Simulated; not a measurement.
# TlCs2Cl6Na, PBE: a self-consistent calculation at fixed positions

Program: an electronic-structure code (development build), plane waves with its own PAW datasets. The cell is a known structure type with other elements put in, then strained and with its atoms displaced. It was generated, and needn't be a real material.

## Input

Lengths are in Å, energies in eV and positions fractional. Keys for the starting density, mixing and convergence are left out.

```yaml
crystal:
  lattice:
    - [0.008729, 5.275273, 5.257368]
    - [5.280731, -0.011265, 5.277362]
    - [5.270619, 5.285155, -0.001153]
  atoms:
    - { symbol: Tl, position: [0.496271, 0.501289, 0.49699] }
    - { symbol: Cs, position: [0.249801, 0.260241, 0.239612] }
    - { symbol: Cs, position: [0.748327, 0.755907, 0.748251] }
    - { symbol: Cl, position: [0.737997, 0.26997, 0.26234] }
    - { symbol: Cl, position: [0.259355, 0.732549, 0.269017] }
    - { symbol: Cl, position: [0.267108, 0.73716, 0.731893] }
    - { symbol: Cl, position: [0.737651, 0.258653, 0.742447] }
    - { symbol: Cl, position: [0.259595, 0.274461, 0.737158] }
    - { symbol: Cl, position: [0.744377, 0.727194, 0.25759] }
    - { symbol: Na, position: [0.006101, 0.008917, 0.987843] }
kpoints:
  mp_grid: { grid: [3, 3, 3], shift: [0.5, 0.0, 0.0] }
magnetization:
  spin_polarized: false
scf:
  occupations: { method: fermi_dirac }
  lower_state_search: "off"
hamiltonian:
  pseudopotentials: { kind: paw }
  xc: pbe
basis:
  ecutwfc: 420
```

## Result

- Free energy: -30763.3769 eV per cell, -3076.3377 eV per atom (its zero depends on the PAW datasets)
- Energy extrapolated to zero smearing: -30763.3769 eV per cell
- Valence electrons: 82
- k-points at the start of the run: 14
- Spin: not polarised

Electrons near each atom are the smooth valence density's integral over a sphere (radii in Å: Tl 1.40, Cs 1.40, Cl 1.28, Na 1.40). The spheres may overlap, only waves up to 11 Å⁻¹ are summed, and the values aren't ionic charges.

| Atom | Electrons |
|---|---|
| Tl 1 | 11.39 |
| Cs 2 | 6.68 |
| Cs 3 | 6.68 |
| Cl 4 | 6.26 |
| Cl 5 | 6.26 |
| Cl 6 | 6.25 |
| Cl 7 | 6.24 |
| Cl 8 | 6.27 |
| Cl 9 | 6.24 |
| Na 10 | 8.25 |

Long-wave Fourier components of the smooth valence density, as its integral over the cell times exp(-iG·r), in electrons:

| h k l | d, Å | Re | Im |
|---|---|---|---|
| 0 1 0 | 6.107 | -6.89 | -0.35 |
| 0 0 1 | 6.091 | -5.26 | 0.44 |
| 1 1 1 | 6.090 | -6.50 | -0.44 |
| 1 0 0 | 6.076 | -5.23 | -0.51 |
| 1 0 1 | 5.286 | 17.4 | 0.57 |
| 0 1 1 | 5.271 | 17.4 | 0.50 |
| 1 1 0 | 5.268 | 17.4 | 0.14 |
| 0 1 -1 | 3.739 | 15.1 | -2.69 |
| 1 -1 0 | 3.733 | 15.0 | 0.92 |
| 1 2 1 | 3.733 | 15.4 | -0.11 |
| 1 1 2 | 3.732 | 15.1 | 1.61 |
| 2 1 1 | 3.724 | 15.0 | -0.23 |
| 1 0 -1 | 3.720 | 15.0 | -0.08 |
| 1 -1 1 | 3.190 | -0.51 | 0.17 |

This state isn't known to be the ground state.
